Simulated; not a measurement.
# Os2Ga4, r2SCAN: a self-consistent calculation at fixed positions

Program: an electronic-structure code (development build), plane waves with its own PAW datasets. The cell is strained, with displaced atoms. It was generated, and needn't be a real material.

## Input

Lengths are in Å, energies in eV and positions fractional. Keys for the starting density, mixing and convergence are left out.

```yaml
crystal:
  lattice:
    - [0.063104, 4.815596, -0.01169]
    - [-0.101524, -2.418584, 4.340497]
    - [4.11475, 2.462661, -0.071778]
  atoms:
    - { symbol: Os, position: [0.026889, 0.019961, 0.022648] }
    - { symbol: Os, position: [0.255287, 0.476044, 0.465637] }
    - { symbol: Ga, position: [0.640986, 0.031287, 0.711694] }
    - { symbol: Ga, position: [0.34369, 0.004723, 0.291757] }
    - { symbol: Ga, position: [0.578164, 0.488318, 0.819308] }
    - { symbol: Ga, position: [0.898415, 0.487034, 0.182396] }
kpoints:
  mp_grid: { grid: [5, 4, 5], shift: [0.0, 0.5, 0.0] }
magnetization:
  spin_polarized: false
scf:
  occupations: { method: fermi_dirac }
  lower_state_search: "off"
hamiltonian:
  pseudopotentials: { kind: paw }
  xc: r2scan
basis:
  ecutwfc: 500
```

## Result

- Free energy: -37955.9500 eV per cell, -6325.9917 eV per atom (its zero depends on the PAW datasets)
- Energy extrapolated to zero smearing: -37955.9424 eV per cell
- Valence electrons: 84
- k-points at the start of the run: 50
- Spin: not polarised

Electrons near each atom are the smooth valence density's integral over a sphere (radii in Å: Os 1.40, Ga 1.40). The spheres may overlap, only waves up to 11 Å⁻¹ are summed, and the values aren't ionic charges.

| Atom | Electrons |
|---|---|
| Os 1 | 15.02 |
| Os 2 | 14.96 |
| Ga 3 | 12.55 |
| Ga 4 | 12.64 |
| Ga 5 | 12.56 |
| Ga 6 | 12.53 |

Long-wave Fourier components of the smooth valence density, as its integral over the cell times exp(-iG·r), in electrons:

| h k l | d, Å | Re | Im |
|---|---|---|---|
| 0 1 0 | 4.333 | -0.10 | -7.43 |
| 0 0 1 | 4.080 | 3.66 | -4.19 |
| 1 -1 1 | 3.807 | 0.11 | -3.84 |
| 1 0 1 | 3.746 | -3.50 | -4.02 |
| 1 0 0 | 3.724 | -2.29 | -2.70 |
| 1 -1 0 | 3.688 | -0.18 | -2.58 |
| 0 1 -1 | 3.019 | 4.93 | -0.47 |
| 0 1 1 | 2.924 | 6.41 | 0.67 |
| 2 -1 1 | 2.407 | -0.72 | -0.31 |
| 1 -2 1 | 2.402 | -0.58 | -4.32 |
| 1 1 0 | 2.375 | -1.28 | -3.11 |
| 1 1 1 | 2.357 | -3.76 | -0.03 |
| 1 -2 0 | 2.348 | -5.73 | -0.57 |
| 1 -1 2 | 2.327 | 19.3 | 21.7 |

This state isn't known to be the ground state.
